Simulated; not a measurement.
# V3O8Mn2, r2SCAN: a self-consistent calculation at fixed positions

Program: an electronic-structure code (development build), plane waves with its own PAW datasets. The cell is a known structure type with other elements put in, at an estimated volume. It was generated, and needn't be a real material.

## Input

Lengths are in Å, energies in eV and positions fractional. Keys for the starting density, mixing and convergence are left out.

```yaml
crystal:
  lattice:
    - [0.0, 5.4674923, 0.0]
    - [5.08623629, -2.73374665, 0.0]
    - [1.55058215, 0.0, -4.37627174]
  atoms:
    - { symbol: V, position: [0.261, 0.0, 0.0] }
    - { symbol: V, position: [0.739, 0.0, 0.0] }
    - { symbol: O, position: [0.082, 0.164, 0.101] }
    - { symbol: O, position: [0.918, 0.836, 0.899] }
    - { symbol: V, position: [0.0, 0.0, 0.5] }
    - { symbol: O, position: [0.324, 0.182, 0.61] }
    - { symbol: O, position: [0.142, 0.818, 0.39] }
    - { symbol: O, position: [0.676, 0.818, 0.39] }
    - { symbol: O, position: [0.858, 0.182, 0.61] }
    - { symbol: Mn, position: [0.7202, 0.4404, 0.343] }
    - { symbol: Mn, position: [0.2798, 0.5596, 0.657] }
    - { symbol: O, position: [0.601, 0.202, 0.066] }
    - { symbol: O, position: [0.399, 0.798, 0.934] }
kpoints:
  mp_grid: { grid: [4, 4, 4], shift: [0.0, 0.5, 0.0] }
magnetization:
  spin_polarized: false
scf:
  occupations: { method: fermi_dirac }
  lower_state_search: "off"
hamiltonian:
  pseudopotentials: { kind: paw }
  xc: r2scan
basis:
  ecutwfc: 500
```

## Result

- Free energy: -21103.7532 eV per cell, -1623.3656 eV per atom (its zero depends on the PAW datasets)
- Energy extrapolated to zero smearing: -21103.5530 eV per cell
- Valence electrons: 117
- k-points at the start of the run: 22
- Spin: not polarised

Electrons near each atom are the smooth valence density's integral over a sphere (radii in Å: V 1.40, O 0.95, Mn 1.40). The spheres may overlap, only waves up to 11 Å⁻¹ are summed, and the values aren't ionic charges.

| Atom | Electrons |
|---|---|
| V 1 | 15.81 |
| V 2 | 15.81 |
| O 3 | 6.05 |
| O 4 | 6.05 |
| V 5 | 15.97 |
| O 6 | 5.95 |
| O 7 | 5.95 |
| O 8 | 5.95 |
| O 9 | 5.95 |
| Mn 10 | 14.33 |
| Mn 11 | 14.33 |
| O 12 | 5.92 |
| O 13 | 5.92 |

Long-wave Fourier components of the smooth valence density, as its integral over the cell times exp(-iG·r), in electrons:

| h k l | d, Å | Re | Im |
|---|---|---|---|
| 0 1 0 | 4.794 | 25.6 | 0.00 |
| 1 0 0 | 4.750 | 6.86 | 0.00 |
| 1 -1 0 | 4.750 | 6.86 | 0.00 |
| 0 0 1 | 4.376 | -1.56 | 0.00 |
| 0 1 1 | 3.956 | 17.7 | 0.00 |
| 1 0 1 | 3.522 | 8.91 | 0.00 |
| 1 -1 -1 | 3.522 | 8.91 | 0.00 |
| 1 0 -1 | 2.982 | -25.8 | 0.00 |
| 1 -1 1 | 2.982 | -25.8 | 0.00 |
| 0 1 -1 | 2.800 | 22.3 | 0.00 |
| 1 1 0 | 2.759 | 20.0 | 0.00 |
| 1 -2 0 | 2.759 | 20.0 | 0.00 |
| 2 -1 0 | 2.734 | 12.5 | 0.00 |
| 1 1 1 | 2.714 | -26.0 | 0.00 |

This state isn't known to be the ground state.
